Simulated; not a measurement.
# Rb2O14C2H2Ge4, r2SCAN: a self-consistent calculation at fixed positions

Program: an electronic-structure code (development build), plane waves with its own PAW datasets. The cell is a stack of two films. It was generated, and needn't be a real material.

## Input

Lengths are in Å, energies in eV and positions fractional. Keys for the starting density, mixing and convergence are left out.

```yaml
crystal:
  lattice:
    - [4.052036, 0.011363, 0.013442]
    - [-0.018353, 5.474687, -0.024266]
    - [0.042213, -0.056093, 12.724801]
  atoms:
    - { symbol: Rb, position: [0.08687, 0.362798, 0.504892] }
    - { symbol: Rb, position: [0.392299, 0.422916, 0.106009] }
    - { symbol: O, position: [0.323225, 0.870359, 0.53414] }
    - { symbol: O, position: [0.159928, 0.936103, 0.078155] }
    - { symbol: O, position: [0.581421, 0.664506, 0.397718] }
    - { symbol: O, position: [0.906134, 0.095838, 0.212484] }
    - { symbol: O, position: [0.575745, 0.061989, 0.40166] }
    - { symbol: O, position: [0.894608, 0.722242, 0.205048] }
    - { symbol: C, position: [0.48493, 0.87391, 0.447042] }
    - { symbol: C, position: [0.006637, 0.917844, 0.162494] }
    - { symbol: H, position: [0.724026, 0.715486, 0.332949] }
    - { symbol: H, position: [0.773889, 0.067062, 0.280792] }
    - { symbol: Ge, position: [0.537918, 0.102273, 0.882379] }
    - { symbol: Ge, position: [0.039521, 0.261509, 0.712325] }
    - { symbol: Ge, position: [0.546301, 0.75892, 0.713264] }
    - { symbol: Ge, position: [0.044672, 0.598479, 0.879592] }
    - { symbol: O, position: [0.755151, 0.827463, 0.935525] }
    - { symbol: O, position: [0.835104, 0.53832, 0.768327] }
    - { symbol: O, position: [0.256841, 0.539966, 0.665853] }
    - { symbol: O, position: [0.335052, 0.832284, 0.829564] }
    - { symbol: O, position: [0.33332, 0.034498, 0.662352] }
    - { symbol: O, position: [0.254447, 0.328446, 0.832814] }
    - { symbol: O, position: [0.834063, 0.320108, 0.932336] }
    - { symbol: O, position: [0.75207, 0.032511, 0.76413] }
kpoints:
  mp_grid: { grid: [5, 4, 2], shift: [0.0, 0.5, 0.0] }
magnetization:
  spin_polarized: false
scf:
  occupations: { method: fermi_dirac }
  lower_state_search: "off"
hamiltonian:
  pseudopotentials: { kind: paw }
  xc: r2scan
basis:
  ecutwfc: 500
```

## Result

- Free energy: -32251.0961 eV per cell, -1343.7957 eV per atom (its zero depends on the PAW datasets)
- Energy extrapolated to zero smearing: -32251.0494 eV per cell
- Valence electrons: 168
- k-points at the start of the run: 20
- Spin: not polarised

Electrons near each atom are the smooth valence density's integral over a sphere (radii in Å: Rb 1.40, O 0.95, C 1.06, H 0.66, Ge 1.40). The spheres may overlap, only waves up to 11 Å⁻¹ are summed, and the values aren't ionic charges.

| Atom | Electrons |
|---|---|
| Rb 1 | 7.58 |
| Rb 2 | 7.49 |
| O 3 | 5.97 |
| O 4 | 6.01 |
| O 5 | 6.01 |
| O 6 | 6.22 |
| O 7 | 6.04 |
| O 8 | 5.98 |
| C 9 | 5.93 |
| C 10 | 6.40 |
| H 11 | 0.87 |
| H 12 | 0.89 |
| Ge 13 | 14.81 |
| Ge 14 | 14.67 |
| Ge 15 | 14.91 |
| Ge 16 | 14.96 |
| O 17 | 5.75 |
| O 18 | 6.03 |
| O 19 | 5.86 |
| O 20 | 5.99 |
| O 21 | 5.80 |
| O 22 | 5.98 |
| O 23 | 5.80 |
| O 24 | 5.97 |

Long-wave Fourier components of the smooth valence density, as its integral over the cell times exp(-iG·r), in electrons:

| h k l | d, Å | Re | Im |
|---|---|---|---|
| 0 0 1 | 12.724 | 14.2 | 50.5 |
| 0 0 2 | 6.362 | -24.0 | 14.4 |
| 0 1 0 | 5.475 | 9.87 | 7.11 |
| 0 1 -1 | 5.045 | -5.63 | 3.93 |
| 0 1 1 | 5.013 | 3.14 | -8.98 |
| 0 0 3 | 4.241 | -18.5 | -11.0 |
| 0 1 -2 | 4.168 | -0.04 | -0.58 |
| 0 1 2 | 4.132 | -1.11 | -2.24 |
| 1 0 0 | 4.052 | 0.17 | -3.69 |
| 1 0 1 | 3.868 | 22.1 | 4.23 |
| 1 0 -1 | 3.854 | 2.78 | 12.0 |
| 1 0 2 | 3.428 | -27.1 | -18.6 |
| 1 0 -2 | 3.408 | 11.0 | 3.13 |
| 0 1 -3 | 3.367 | -2.46 | -1.37 |

This state isn't known to be the ground state.
